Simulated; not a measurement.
# Pt4Pd2, HSE06: a self-consistent calculation at fixed positions

Program: an electronic-structure code (development build), plane waves with its own PAW datasets. The cell is a known structure type with other elements put in, at an estimated volume. It was generated, and needn't be a real material.

## Input

Lengths are in Å, energies in eV and positions fractional. Keys for the starting density, mixing and convergence are left out.

```yaml
crystal:
  lattice:
    - [0.0, 3.486033, 3.486033]
    - [3.486033, 0.0, 3.486033]
    - [3.486033, 3.486033, 0.0]
  atoms:
    - { symbol: Pt, position: [0.625, 0.625, 0.625] }
    - { symbol: Pt, position: [0.125, 0.625, 0.625] }
    - { symbol: Pt, position: [0.625, 0.625, 0.125] }
    - { symbol: Pt, position: [0.625, 0.125, 0.625] }
    - { symbol: Pd, position: [0.0, 0.0, 0.0] }
    - { symbol: Pd, position: [0.25, 0.25, 0.25] }
kpoints:
  mp_grid: { grid: [3, 3, 3], shift: [0, 0, 0] }
magnetization:
  spin_polarized: false
scf:
  occupations: { method: fermi_dirac }
hamiltonian:
  pseudopotentials: { kind: paw }
  xc: hse06
basis:
  ecutwfc: 420
```

## Result

The hybrid ran on the mesh above. Its free energy and density were then corrected to a 5×5×5 mesh, by adding the change that a PBE run showed between the two meshes.

- Free energy: -64048.5614 eV per cell, -10674.7602 eV per atom (its zero depends on the PAW datasets)
- Valence electrons: 108
- k-points at the start of the run: 4
- Spin: not polarised

Electrons near each atom are the smooth valence density's integral over a sphere (radii in Å: Pt 1.40, Pd 1.40). The spheres may overlap, only waves up to 11 Å⁻¹ are summed, and the values aren't ionic charges.

| Atom | Electrons |
|---|---|
| Pt 1 | 17.68 |
| Pt 2 | 17.68 |
| Pt 3 | 17.68 |
| Pt 4 | 17.68 |
| Pd 5 | 17.32 |
| Pd 6 | 17.32 |

Long-wave Fourier components of the smooth valence density, as its integral over the cell times exp(-iG·r), in electrons:

| h k l | d, Å | Re | Im |
|---|---|---|---|
| 0 0 1 | 4.025 | -4.92 | 4.92 |
| 0 1 0 | 4.025 | -4.92 | 4.92 |
| 1 0 0 | 4.025 | -4.92 | 4.92 |
| 1 1 1 | 4.025 | -4.92 | -4.92 |
| 1 2 1 | 2.465 | 19.4 | 0.00 |
| 2 1 1 | 2.465 | 19.4 | 0.00 |
| 0 1 -1 | 2.465 | 19.4 | 0.00 |
| 1 0 -1 | 2.465 | 19.4 | 0.00 |
| 1 1 2 | 2.465 | 19.4 | 0.00 |
| 1 -1 0 | 2.465 | 19.4 | 0.00 |
| 0 1 2 | 2.102 | 17.8 | 17.8 |
| 0 2 1 | 2.102 | 17.8 | 17.8 |
| 1 0 2 | 2.102 | 17.8 | 17.8 |
| 1 1 -1 | 2.102 | 17.8 | -17.8 |

This state isn't known to be the ground state.
